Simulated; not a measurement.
# AgO2Fe, B3LYP: a self-consistent calculation at fixed positions

Program: an electronic-structure code (development build), plane waves with its own PAW datasets. The cell is strained, with displaced atoms. It was generated, and needn't be a real material.

## Input

Lengths are in Å, energies in eV and positions fractional. Keys for the starting density, mixing and convergence are left out.

```yaml
crystal:
  lattice:
    - [3.077482, 0.005197, 0.009368]
    - [-1.534241, 2.67658, -0.00529]
    - [-1.51814, 0.889031, 6.288812]
  atoms:
    - { symbol: Ag, position: [0.077008, 0.027629, 0.99921] }
    - { symbol: O, position: [0.188563, 0.904227, 0.334605] }
    - { symbol: O, position: [0.98363, 0.160595, 0.690737] }
    - { symbol: Fe, position: [0.437644, 0.480832, 0.480383], spin: 4.0 }
kpoints:
  mp_grid: { grid: [7, 7, 3], shift: [0, 0, 0] }
magnetization:
  spin_polarized: true
scf:
  occupations: { method: fermi_dirac, width: 0.1334 }
hamiltonian:
  pseudopotentials: { kind: paw }
  xc: b3lyp
basis:
  ecutwfc: 420
```

## Result

- Free energy: -13227.5887 eV per cell, -3306.8972 eV per atom (its zero depends on the PAW datasets)
- Energy extrapolated to zero smearing: -13227.5886 eV per cell
- Valence electrons: 47
- k-points at the start of the run: 74
- Spin: collinear
- Total spin moment of the cell: about 5.0 μB

Electrons near each atom are the smooth valence density's integral over a sphere (radii in Å: Ag 1.40, O 0.95, Fe 1.40). The spheres may overlap, only waves up to 11 Å⁻¹ are summed, and the values aren't ionic charges. The spin moments are the program's own, from other spheres that don't overlap.

| Atom | Electrons | Spin moment, μB |
|---|---|---|
| Ag 1 | 18.25 | 0.04 |
| O 2 | 5.80 | 0.31 |
| O 3 | 5.70 | 0.37 |
| Fe 4 | 15.84 | 3.72 |

Long-wave Fourier components of the smooth valence density, as its integral over the cell times exp(-iG·r), in electrons:

| h k l | d, Å | Re | Im |
|---|---|---|---|
| 0 0 1 | 6.294 | -2.15 | -1.23 |
| 0 0 2 | 3.147 | 18.5 | 3.80 |
| 0 1 0 | 2.653 | 6.55 | -4.36 |
| 1 0 0 | 2.648 | 6.14 | -12.7 |
| 1 -1 -1 | 2.637 | 7.25 | -6.80 |
| 0 1 1 | 2.577 | 23.5 | -0.22 |
| 1 -1 0 | 2.568 | 21.3 | -1.02 |
| 1 0 -1 | 2.568 | 21.0 | -3.15 |
| 1 0 1 | 2.331 | 12.0 | 3.84 |
| 0 1 -1 | 2.330 | 12.6 | -0.93 |
| 1 -1 -2 | 2.315 | 12.9 | -1.77 |
| 0 1 2 | 2.185 | -5.50 | -2.41 |
| 1 -1 1 | 2.183 | -5.23 | -3.72 |
| 1 0 -2 | 2.176 | -6.71 | -3.30 |

This state isn't known to be the ground state. A hybrid can settle in a wrong state on a partly filled d or f shell, so these values are doubtful.
